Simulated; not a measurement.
# Mg2Zn2P2F2, a composed functional: a self-consistent calculation at fixed positions

Program: an electronic-structure code (development build), plane waves with its own PAW datasets. The cell is a known structure type with other elements put in, at an estimated volume. It was generated, and needn't be a real material.

## Input

Lengths are in Å, energies in eV and positions fractional. Keys for the starting density, mixing and convergence are left out.

```yaml
crystal:
  lattice:
    - [3.723083, 0.0, 0.0]
    - [0.0, 3.723083, 0.0]
    - [0.0, 0.0, 8.471587]
  atoms:
    - { symbol: Mg, position: [0.25, 0.25, 0.33177] }
    - { symbol: Mg, position: [0.75, 0.75, 0.66823] }
    - { symbol: Zn, position: [0.25, 0.75, 0.0] }
    - { symbol: Zn, position: [0.75, 0.25, 0.0] }
    - { symbol: P, position: [0.75, 0.75, 0.1491] }
    - { symbol: P, position: [0.25, 0.25, 0.8509] }
    - { symbol: F, position: [0.25, 0.75, 0.5] }
    - { symbol: F, position: [0.75, 0.25, 0.5] }
kpoints:
  mp_grid: { grid: [3, 3, 1], shift: [0, 0, 0] }
magnetization:
  spin_polarized: false
scf:
  occupations: { method: fermi_dirac, width: 0.0438 }
hamiltonian:
  pseudopotentials: { kind: paw }
  xc: { preset: r2scan0, exx: 0.184 }
basis:
  ecutwfc: 500
```

## Result

The hybrid ran on the mesh above. Its free energy and density were then corrected to a 5×5×2 mesh, by adding the change that an r2SCAN run showed between the two meshes.

- Free energy: -13643.0287 eV per cell, -1705.3786 eV per atom (its zero depends on the PAW datasets)
- Valence electrons: 68
- k-points at the start of the run: 3
- Spin: not polarised

Electrons near each atom are the smooth valence density's integral over a sphere (radii in Å: Mg 1.40, Zn 1.40, P 1.39, F 0.96). The spheres may overlap, only waves up to 11 Å⁻¹ are summed, and the values aren't ionic charges.

| Atom | Electrons |
|---|---|
| Mg 1 | 8.56 |
| Mg 2 | 8.56 |
| Zn 3 | 12.14 |
| Zn 4 | 12.14 |
| P 5 | 5.03 |
| P 6 | 5.03 |
| F 7 | 6.74 |
| F 8 | 6.74 |

Long-wave Fourier components of the smooth valence density, as its integral over the cell times exp(-iG·r), in electrons:

| h k l | d, Å | Re | Im |
|---|---|---|---|
| 0 0 1 | 8.472 | 5.10 | 0.00 |
| 0 0 2 | 4.236 | 22.2 | 0.00 |
| 0 1 1 | 3.408 | -8.89 | 0.00 |
| 0 1 -1 | 3.408 | 8.89 | 0.00 |
| 1 0 1 | 3.408 | -8.89 | 0.00 |
| 1 0 -1 | 3.408 | 8.89 | 0.00 |
| 0 0 3 | 2.824 | 16.2 | 0.00 |
| 0 1 2 | 2.796 | 14.6 | 0.00 |
| 0 1 -2 | 2.796 | -14.6 | 0.00 |
| 1 0 2 | 2.796 | 14.6 | 0.00 |
| 1 0 -2 | 2.796 | -14.6 | 0.00 |
| 1 1 0 | 2.633 | 10.1 | 0.00 |
| 1 -1 0 | 2.633 | -10.1 | 0.00 |
| 1 1 1 | 2.514 | 10.3 | 0.00 |

This state isn't known to be the ground state.
